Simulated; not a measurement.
# Ca4O6Cu2, r2SCAN: a self-consistent calculation at fixed positions

Program: an electronic-structure code (development build), plane waves with its own PAW datasets. The cell matches entry 1525978 of the Crystallography Open Database, at 1.009 times its volume per atom.

## Input

Lengths are in Å, energies in eV and positions fractional. Keys for the starting density, mixing and convergence are left out.

```yaml
crystal:
  lattice:
    - [-12.26755742, 3.77455589, 3.26198665]
    - [6.13377871, -1.88727795, 1.63099332]
    - [6.13377871, 1.88727795, -1.63099332]
  atoms:
    - { symbol: Ca, position: [0.25, 0.161, 0.661] }
    - { symbol: Ca, position: [0.75, 0.161, 0.661] }
    - { symbol: Ca, position: [0.25, 0.839, 0.339] }
    - { symbol: Ca, position: [0.75, 0.839, 0.339] }
    - { symbol: O, position: [0.0, 0.0, 0.0] }
    - { symbol: O, position: [0.5, 0.0, 0.0] }
    - { symbol: Cu, position: [0.25, 0.0, 0.5] }
    - { symbol: Cu, position: [0.75, 0.0, 0.5] }
    - { symbol: O, position: [0.25, 0.339, 0.839] }
    - { symbol: O, position: [0.75, 0.339, 0.839] }
    - { symbol: O, position: [0.25, 0.661, 0.161] }
    - { symbol: O, position: [0.75, 0.661, 0.161] }
kpoints:
  mp_grid: { grid: [4, 6, 5], shift: [0.5, 0.0, 0.0] }
magnetization:
  spin_polarized: true
scf:
  occupations: { method: fermi_dirac }
hamiltonian:
  pseudopotentials: { kind: paw }
  xc: r2scan
basis:
  ecutwfc: 500
```

## Result

- Free energy: -23955.9381 eV per cell, -1996.3282 eV per atom (its zero depends on the PAW datasets)
- Energy extrapolated to zero smearing: -23955.8623 eV per cell
- Valence electrons: 114
- k-points at the start of the run: 60
- Spin: collinear
- Total spin moment of the cell: about -2.0 μB

Electrons near each atom are the smooth valence density's integral over a sphere (radii in Å: Ca 1.40, O 0.95, Cu 1.40). The spheres may overlap, only waves up to 11 Å⁻¹ are summed, and the values aren't ionic charges. The spin moments are the program's own, from other spheres that don't overlap.

| Atom | Electrons | Spin moment, μB |
|---|---|---|
| Ca 1 | 9.14 | 0.00 |
| Ca 2 | 9.14 | 0.00 |
| Ca 3 | 9.14 | 0.00 |
| Ca 4 | 9.14 | 0.00 |
| O 5 | 5.57 | -0.51 |
| O 6 | 5.57 | -0.51 |
| Cu 7 | 19.74 | -0.07 |
| Cu 8 | 19.74 | -0.07 |
| O 9 | 5.61 | -0.22 |
| O 10 | 5.61 | -0.22 |
| O 11 | 5.61 | -0.22 |
| O 12 | 5.61 | -0.22 |

Long-wave Fourier components of the smooth valence density, as its integral over the cell times exp(-iG·r), in electrons:

| h k l | d, Å | Re | Im |
|---|---|---|---|
| 2 -1 -1 | 6.134 | 21.8 | 0.00 |
| 0 0 1 | 3.608 | -24.2 | 0.00 |
| 2 -1 0 | 3.608 | -24.2 | 0.00 |
| 0 1 0 | 3.152 | 41.5 | 0.00 |
| 2 0 -1 | 3.152 | 41.5 | 0.00 |
| 4 -2 -2 | 3.067 | 12.7 | 0.00 |
| 2 -1 -2 | 2.774 | -15.9 | 0.00 |
| 4 -2 -1 | 2.774 | -15.9 | 0.00 |
| 2 -2 -1 | 2.550 | 31.2 | 0.00 |
| 4 -1 -2 | 2.550 | 31.2 | 0.00 |
| 0 1 -1 | 2.468 | -53.4 | 0.00 |
| 2 0 0 | 2.468 | -53.4 | 0.00 |
| 2 0 -2 | 2.290 | -4.43 | 0.00 |
| 2 -2 0 | 2.290 | -4.43 | 0.00 |

This state isn't known to be the ground state.
